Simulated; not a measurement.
# Cu2O4H4, PBE: a self-consistent calculation at fixed positions

Program: an electronic-structure code (development build), plane waves with its own PAW datasets. The cell is strained, with displaced atoms. It was generated, and needn't be a real material.

## Input

Lengths are in Å, energies in eV and positions fractional. Keys for the starting density, mixing and convergence are left out.

```yaml
crystal:
  lattice:
    - [2.836171, 0.070607, 0.001442]
    - [1.291191, -5.296163, 0.022648]
    - [-0.002572, 0.021761, -5.264079]
  atoms:
    - { symbol: Cu, position: [0.122922, 0.617019, 0.755059] }
    - { symbol: Cu, position: [0.79065, 0.379807, 0.266121] }
    - { symbol: O, position: [0.566145, 0.887572, 0.737382] }
    - { symbol: O, position: [0.472557, 0.100263, 0.243829] }
    - { symbol: O, position: [0.821441, 0.382731, 0.795144] }
    - { symbol: O, position: [0.192999, 0.589532, 0.31149] }
    - { symbol: H, position: [0.476112, 0.984456, 0.590189] }
    - { symbol: H, position: [0.493954, 0.013476, 0.077741] }
    - { symbol: H, position: [0.852276, 0.197976, 0.797741] }
    - { symbol: H, position: [0.061677, 0.80702, 0.320447] }
kpoints:
  mp_grid: { grid: [6, 4, 4], shift: [0.0, 0.0, 0.0] }
magnetization:
  spin_polarized: false
scf:
  occupations: { method: gaussian, width: 0.0233 }
  lower_state_search: "off"
hamiltonian:
  pseudopotentials: { kind: paw }
  xc: pbe
basis:
  ecutwfc: 420
```

## Result

- Free energy: -15579.1266 eV per cell, -1557.9127 eV per atom (its zero depends on the PAW datasets)
- Energy extrapolated to zero smearing: -15579.1251 eV per cell
- Valence electrons: 66
- k-points at the start of the run: 52
- Spin: not polarised

Electrons near each atom are the smooth valence density's integral over a sphere (radii in Å: Cu 1.40, O 0.95, H 0.66). The spheres may overlap, only waves up to 11 Å⁻¹ are summed, and the values aren't ionic charges.

| Atom | Electrons |
|---|---|
| Cu 1 | 19.37 |
| Cu 2 | 19.35 |
| O 3 | 5.86 |
| O 4 | 5.81 |
| O 5 | 5.90 |
| O 6 | 5.76 |
| H 7 | 1.11 |
| H 8 | 1.00 |
| H 9 | 0.98 |
| H 10 | 0.66 |

Long-wave Fourier components of the smooth valence density, as its integral over the cell times exp(-iG·r), in electrons:

| h k l | d, Å | Re | Im |
|---|---|---|---|
| 0 1 0 | 5.327 | -23.2 | -0.70 |
| 0 0 1 | 5.264 | -1.99 | 0.38 |
| 0 1 -1 | 3.760 | 21.9 | -1.31 |
| 0 1 1 | 3.729 | -19.5 | -1.59 |
| 1 0 0 | 2.772 | 8.52 | 4.74 |
| 1 1 0 | 2.706 | -0.16 | 2.46 |
| 0 2 0 | 2.663 | 6.54 | 0.66 |
| 0 0 2 | 2.632 | -41.4 | 7.39 |
| 1 0 1 | 2.454 | 12.4 | 7.33 |
| 1 0 -1 | 2.452 | -12.5 | -5.82 |
| 1 1 -1 | 2.410 | 13.7 | 6.06 |
| 1 1 1 | 2.403 | -14.7 | -7.48 |
| 0 2 -1 | 2.384 | -12.5 | 1.03 |
| 0 2 1 | 2.369 | 11.5 | -1.35 |

This state isn't known to be the ground state.
